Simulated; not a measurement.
# Ba2F2Cu2Sb2, PBE +U with spin-orbit coupling: a self-consistent calculation at fixed positions

Program: an electronic-structure code (development build), plane waves with its own PAW datasets. The cell is a known structure type with other elements put in, at an estimated volume. It was generated, and needn't be a real material.

## Input

Lengths are in Å, energies in eV and positions fractional. Keys for the starting density, mixing and convergence are left out.

```yaml
crystal:
  lattice:
    - [4.380306, 0.0, 0.0]
    - [0.0, 4.380306, 0.0]
    - [0.0, 0.0, 9.651024]
  atoms:
    - { symbol: Ba, position: [0.75, 0.75, 0.35079] }
    - { symbol: Ba, position: [0.25, 0.25, 0.64921] }
    - { symbol: F, position: [0.25, 0.75, 0.5] }
    - { symbol: F, position: [0.75, 0.25, 0.5] }
    - { symbol: Cu, position: [0.25, 0.75, 0.0], spin: 1, spin_axis: [0.0, 0.0, 1.0] }
    - { symbol: Cu, position: [0.75, 0.25, 0.0], spin: 1, spin_axis: [0.0, 0.0, 1.0] }
    - { symbol: Sb, position: [0.25, 0.25, 0.16604] }
    - { symbol: Sb, position: [0.75, 0.75, 0.83396] }
kpoints:
  mp_grid: { grid: [4, 4, 2], shift: [0.0, 0.0, 0.5] }
magnetization:
  noncollinear: true
  spin_orbit: true
scf:
  occupations: { method: fermi_dirac }
hamiltonian:
  pseudopotentials: { kind: paw_fr }
  xc: pbe
  hubbard:
    projectors: all-electron-ortho-atomic
    sites: [{ species: Cu, l: d, u_eff: 2.55 }]
basis:
  ecutwfc: 420
```

## Result

- Free energy: -39757.6108 eV per cell, -4969.7013 eV per atom (its zero depends on the PAW datasets)
- Energy extrapolated to zero smearing: -39757.5516 eV per cell
- Valence electrons: 102
- k-points at the start of the run: 6
- Spin: spinor wavefunctions, with every site's spin moment under 0.01 μB

Electrons near each atom are the smooth valence density's integral over a sphere (radii in Å: Ba 1.40, F 0.96, Cu 1.40, Sb 1.40). The spheres may overlap, only waves up to 11 Å⁻¹ are summed, and the values aren't ionic charges.

| Atom | Electrons |
|---|---|
| Ba 1 | 7.36 |
| Ba 2 | 7.36 |
| F 3 | 6.71 |
| F 4 | 6.71 |
| Cu 5 | 18.38 |
| Cu 6 | 18.38 |
| Sb 7 | 13.14 |
| Sb 8 | 13.14 |

Eigenvalues of the Hubbard occupation matrices (spin and orbital together):

- Cu 5 3d: 0.97 0.97 0.97 0.97 0.98 0.98 0.99 0.99 0.99 0.99
- Cu 6 3d: 0.97 0.97 0.97 0.97 0.98 0.98 0.99 0.99 0.99 0.99

Long-wave Fourier components of the smooth valence density, as its integral over the cell times exp(-iG·r), in electrons:

| h k l | d, Å | Re | Im |
|---|---|---|---|
| 0 0 1 | 9.651 | 27.0 | 0.00 |
| 0 0 2 | 4.825 | 31.2 | 0.00 |
| 0 1 1 | 3.989 | -10.4 | 0.00 |
| 0 1 -1 | 3.989 | 10.4 | 0.00 |
| 1 0 1 | 3.989 | -10.4 | 0.00 |
| 1 0 -1 | 3.989 | 10.4 | 0.00 |
| 0 1 2 | 3.243 | -23.9 | 0.00 |
| 0 1 -2 | 3.243 | 23.9 | 0.00 |
| 1 0 2 | 3.243 | -23.9 | 0.00 |
| 1 0 -2 | 3.243 | 23.9 | 0.00 |
| 0 0 3 | 3.217 | 7.13 | 0.00 |
| 1 1 0 | 3.097 | 15.3 | 0.00 |
| 1 -1 0 | 3.097 | -15.3 | 0.00 |
| 1 1 1 | 2.949 | 13.1 | 0.00 |

This state isn't known to be the ground state.
